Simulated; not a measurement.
# CoSc, PBE with spin-orbit coupling: a self-consistent calculation at fixed positions

Program: an electronic-structure code (development build), plane waves with its own PAW datasets. The cell is a known structure type with other elements put in, at an estimated volume. It was generated, and needn't be a real material.

## Input

Lengths are in Å, energies in eV and positions fractional. Keys for the starting density, mixing and convergence are left out.

```yaml
crystal:
  lattice:
    - [1.41763478, 2.45541437, 0.0]
    - [-1.41763478, 2.45541437, 0.0]
    - [0.0, 0.0, 4.70596901]
  atoms:
    - { symbol: Co, position: [0.0, 0.0, 0.0], spin: 3, spin_axis: [0.5, 0.86603, 0.0] }
    - { symbol: Sc, position: [0.3333, 0.3334, 0.5] }
kpoints:
  mp_grid: { grid: [7, 7, 4], shift: [0.0, 0.0, 0.0] }
magnetization:
  noncollinear: true
  spin_orbit: true
scf:
  occupations: { method: fermi_dirac, width: 0.0334 }
hamiltonian:
  pseudopotentials: { kind: paw_fr }
  xc: pbe
basis:
  ecutwfc: 420
```

## Result

- Free energy: -7261.5937 eV per cell, -3630.7968 eV per atom (its zero depends on the PAW datasets)
- Energy extrapolated to zero smearing: -7261.5884 eV per cell
- Valence electrons: 28
- k-points at the start of the run: 196
- Spin: spinor wavefunctions
- Total spin moment of the cell: about (0.5, 0.8, 0.0) μB

Electrons near each atom are the smooth valence density's integral over a sphere (radii in Å: Co 1.39, Sc 1.40). The spheres may overlap, only waves up to 11 Å⁻¹ are summed, and the values aren't ionic charges. The spin moments are the program's own, under a smooth weight round each atom that overlaps its neighbours', so an atom can show some of a neighbour's spin and they needn't add up to the total.

| Atom | Electrons | Spin moment (x, y, z), μB |
|---|---|---|
| Co 1 | 16.35 | 0.56, 0.97, 0.00 |
| Sc 2 | 9.80 | -0.05, -0.09, 0.00 |

Long-wave Fourier components of the smooth valence density, as its integral over the cell times exp(-iG·r), in electrons:

| h k l | d, Å | Re | Im |
|---|---|---|---|
| 0 0 1 | 4.706 | 6.40 | 0.00 |
| 0 1 0 | 2.455 | 8.58 | -4.54 |
| 1 0 0 | 2.455 | 8.58 | -4.54 |
| 1 1 0 | 2.455 | 8.58 | 4.54 |
| 0 0 2 | 2.353 | 15.8 | 0.00 |
| 0 1 1 | 2.177 | 12.5 | 3.97 |
| 0 1 -1 | 2.177 | 12.5 | 3.97 |
| 1 0 1 | 2.177 | 12.5 | 3.97 |
| 1 0 -1 | 2.177 | 12.5 | 3.97 |
| 1 1 1 | 2.177 | 12.5 | -3.97 |
| 1 1 -1 | 2.177 | 12.5 | -3.97 |
| 0 1 2 | 1.699 | 6.61 | -2.77 |
| 0 1 -2 | 1.699 | 6.61 | -2.77 |
| 1 0 2 | 1.699 | 6.61 | -2.77 |

This state isn't known to be the ground state.
